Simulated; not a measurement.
# O3PbTi, a composed functional: a self-consistent calculation at fixed positions

Program: an electronic-structure code (development build), plane waves with its own PAW datasets. The cell is strained, with displaced atoms. It was generated, and needn't be a real material.

## Input

Lengths are in Å, energies in eV and positions fractional. Keys for the starting density, mixing and convergence are left out.

```yaml
crystal:
  lattice:
    - [3.89175913, 0.04880548, 0.00280479]
    - [0.04880548, 3.80334739, -0.04505704]
    - [0.00297068, -0.04772198, 3.94929887]
  atoms:
    - { symbol: O, position: [0.5015905, 0.00270048, 0.60431909] }
    - { symbol: O, position: [0.00519351, 0.52287621, 0.63476808] }
    - { symbol: O, position: [0.52437978, 0.50995051, 0.12200241] }
    - { symbol: Pb, position: [0.01117583, 0.96634605, 0.98740445] }
    - { symbol: Ti, position: [0.51613481, 0.51022554, 0.55110231] }
kpoints:
  mp_grid: { grid: [5, 5, 5], shift: [0.0, 0.0, 0.0] }
magnetization:
  spin_polarized: false
scf:
  occupations: { method: fermi_dirac }
  lower_state_search: "off"
hamiltonian:
  pseudopotentials: { kind: paw }
  xc:
    exchange: { pbe: { weight: 1.0, kappa: 0.494, mu: 0.2053 } }
    correlation: pbesol
basis:
  ecutwfc: 420
```

## Result

- Free energy: -16079.6037 eV per cell, -3215.9207 eV per atom (its zero depends on the PAW datasets)
- Energy extrapolated to zero smearing: -16079.6037 eV per cell
- Valence electrons: 44
- k-points at the start of the run: 63
- Spin: not polarised

Electrons near each atom are the smooth valence density's integral over a sphere (radii in Å: O 0.95, Pb 1.40, Ti 1.40). The spheres may overlap, only waves up to 11 Å⁻¹ are summed, and the values aren't ionic charges.

| Atom | Electrons |
|---|---|
| O 1 | 5.77 |
| O 2 | 5.77 |
| O 3 | 5.77 |
| Pb 4 | 12.02 |
| Ti 5 | 12.60 |

Long-wave Fourier components of the smooth valence density, as the integral over the cell of the density times exp(-iG·r), in electrons:

| h k l | d, Å | Re | Im |
|---|---|---|---|
| 0 0 1 | 3.949 | -2.59 | 6.77 |
| 1 0 0 | 3.891 | -4.26 | 0.88 |
| 0 1 0 | 3.802 | -4.45 | 3.38 |
| 1 0 1 | 2.774 | 11.1 | 1.30 |
| 0 1 -1 | 2.772 | 9.94 | 0.06 |
| 1 0 -1 | 2.769 | 10.4 | -2.51 |
| 1 1 0 | 2.754 | 9.06 | -0.24 |
| 0 1 1 | 2.706 | 8.74 | 1.53 |
| 1 -1 0 | 2.685 | 8.77 | -2.92 |
| 1 1 -1 | 2.276 | 8.52 | 5.72 |
| 1 1 1 | 2.242 | 6.70 | -4.51 |
| 1 -1 1 | 2.240 | 7.63 | -6.29 |
| 1 -1 -1 | 2.202 | 6.91 | 3.88 |
| 0 0 2 | 1.974 | 8.33 | -11.0 |

This state isn't known to be the ground state.
